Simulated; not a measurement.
# K3Au3Sb2, PBE: a self-consistent calculation at fixed positions

Program: an electronic-structure code (development build), plane waves with its own PAW datasets. The cell matches entry 1510504 of the Crystallography Open Database, at 0.997 times its volume per atom.

## Input

Lengths are in Å, energies in eV and positions fractional. Keys for the starting density, mixing and convergence are left out.

```yaml
crystal:
  lattice:
    - [6.192668, 0.0, 0.0]
    - [-3.096334, 5.363013, 0.0]
    - [-3.096334, 1.787671, 7.167159]
  atoms:
    - { symbol: K, position: [0.5, 0.5, 0.5] }
    - { symbol: Au, position: [0.5, 0.0, 0.0] }
    - { symbol: Au, position: [0.0, 0.5, 0.0] }
    - { symbol: Au, position: [0.5, 0.5, 0.0] }
    - { symbol: Sb, position: [0.2423, 0.7577, 0.7269] }
    - { symbol: Sb, position: [0.7577, 0.2423, 0.2731] }
    - { symbol: K, position: [0.0807, 0.9193, 0.2421] }
    - { symbol: K, position: [0.9193, 0.0807, 0.7579] }
kpoints:
  mp_grid: { grid: [4, 4, 3], shift: [0.5, 0.5, 0.5] }
magnetization:
  spin_polarized: false
scf:
  occupations: { method: fermi_dirac }
  lower_state_search: "off"
hamiltonian:
  pseudopotentials: { kind: paw }
  xc: pbe
basis:
  ecutwfc: 420
```

## Result

- Free energy: -57033.9806 eV per cell, -7129.2476 eV per atom (its zero depends on the PAW datasets)
- Energy extrapolated to zero smearing: -57033.9802 eV per cell
- Valence electrons: 114
- k-points at the start of the run: 16
- Spin: not polarised

Electrons near each atom are the smooth valence density's integral over a sphere (radii in Å: K 1.40, Au 1.40, Sb 1.40). The spheres may overlap, only waves up to 11 Å⁻¹ are summed, and the values aren't ionic charges.

| Atom | Electrons |
|---|---|
| K 1 | 7.81 |
| Au 2 | 17.87 |
| Au 3 | 17.87 |
| Au 4 | 17.87 |
| Sb 5 | 13.26 |
| Sb 6 | 13.26 |
| K 7 | 7.86 |
| K 8 | 7.86 |

Long-wave Fourier components of the smooth valence density, as its integral over the cell times exp(-iG·r), in electrons:

| h k l | d, Å | Re | Im |
|---|---|---|---|
| 0 0 1 | 7.167 | 41.2 | 0.00 |
| 0 1 0 | 5.204 | -9.53 | 0.00 |
| 1 0 0 | 5.204 | -9.53 | 0.00 |
| 1 -1 -1 | 5.204 | -9.53 | 0.00 |
| 0 1 1 | 4.799 | -25.4 | 0.00 |
| 1 0 -1 | 4.799 | -25.4 | 0.00 |
| 1 -1 0 | 4.799 | -25.4 | 0.00 |
| 0 1 -1 | 3.797 | 7.45 | 0.00 |
| 1 0 1 | 3.797 | 7.45 | 0.00 |
| 1 -1 -2 | 3.797 | 7.45 | 0.00 |
| 0 0 2 | 3.584 | 14.9 | 0.00 |
| 0 1 2 | 3.355 | -22.6 | 0.00 |
| 1 0 -2 | 3.355 | -22.6 | 0.00 |
| 1 -1 1 | 3.355 | -22.6 | 0.00 |

This state isn't known to be the ground state.
